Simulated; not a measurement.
# Se6Gd2K2Au, r2SCAN: a self-consistent calculation at fixed positions

Program: an electronic-structure code (development build), plane waves with its own PAW datasets. The cell is a crystal's, with a point defect. It was generated, and needn't be a real material.

## Input

Lengths are in Å, energies in eV and positions fractional. Keys for the starting density, mixing and convergence are left out.

```yaml
crystal:
  lattice:
    - [4.453842, -0.095022, -0.174543]
    - [2.385245, -6.94469, -0.082664]
    - [0.44162, 0.006997, -11.012421]
  atoms:
    - { symbol: Se, position: [0.330063, 0.31913, 0.957865] }
    - { symbol: Se, position: [0.716451, 0.67096, 0.478622] }
    - { symbol: Se, position: [0.587589, 0.695718, 0.074212] }
    - { symbol: Se, position: [0.364979, 0.32839, 0.502371] }
    - { symbol: Gd, position: [0.99962, 0.031737, 0.994013] }
    - { symbol: Gd, position: [0.998543, 0.014349, 0.529793] }
    - { symbol: K, position: [0.770657, 0.534074, 0.741943] }
    - { symbol: K, position: [0.18861, 0.52984, 0.228252] }
    - { symbol: Se, position: [0.118892, 0.792017, 0.736625] }
    - { symbol: Se, position: [0.902945, 0.162076, 0.236273] }
    - { symbol: Au, position: [0.502788, 0.061558, 0.771746] }
kpoints:
  mp_grid: { grid: [4, 3, 2], shift: [0.5, 0.0, 0.0] }
magnetization:
  spin_polarized: false
scf:
  occupations: { method: fermi_dirac }
  lower_state_search: standard
hamiltonian:
  pseudopotentials: { kind: paw }
  xc: r2scan
total_charge: -2
basis:
  ecutwfc: 500
```

## Result

- Free energy: -67790.3834 eV per cell, -6162.7621 eV per atom (its zero depends on the PAW datasets)
- Energy extrapolated to zero smearing: -67790.1530 eV per cell
- Valence electrons: 171
- k-points at the start of the run: 12
- Spin: not polarised

Electrons near each atom are the smooth valence density's integral over a sphere (radii in Å: Se 1.40, Gd 1.40, K 1.40, Au 1.40). The spheres may overlap, only waves up to 11 Å⁻¹ are summed, and the values aren't ionic charges.

| Atom | Electrons |
|---|---|
| Se 1 | 15.03 |
| Se 2 | 14.95 |
| Se 3 | 14.99 |
| Se 4 | 14.93 |
| Gd 5 | 15.76 |
| Gd 6 | 15.75 |
| K 7 | 7.93 |
| K 8 | 7.90 |
| Se 9 | 15.14 |
| Se 10 | 14.98 |
| Au 11 | 17.80 |

Long-wave Fourier components of the smooth valence density, as its integral over the cell times exp(-iG·r), in electrons:

| h k l | d, Å | Re | Im |
|---|---|---|---|
| 0 0 1 | 10.987 | 1.50 | 17.1 |
| 0 1 0 | 6.892 | 18.2 | -5.66 |
| 0 1 -1 | 5.849 | 13.6 | -21.0 |
| 0 1 1 | 5.828 | -3.03 | 11.2 |
| 0 0 2 | 5.493 | 19.1 | -8.36 |
| 0 1 -2 | 4.304 | -20.0 | -5.29 |
| 0 1 2 | 4.288 | 9.13 | -5.93 |
| 1 1 0 | 4.282 | 7.11 | 5.59 |
| 1 0 0 | 4.172 | 6.13 | -2.08 |
| 1 1 1 | 4.095 | -12.3 | -17.4 |
| 1 0 1 | 4.002 | 5.71 | -17.9 |
| 1 1 -1 | 3.892 | 17.5 | 5.74 |
| 1 0 -1 | 3.806 | -17.3 | 2.85 |
| 0 0 3 | 3.662 | -18.0 | -12.4 |

This state isn't known to be the ground state.
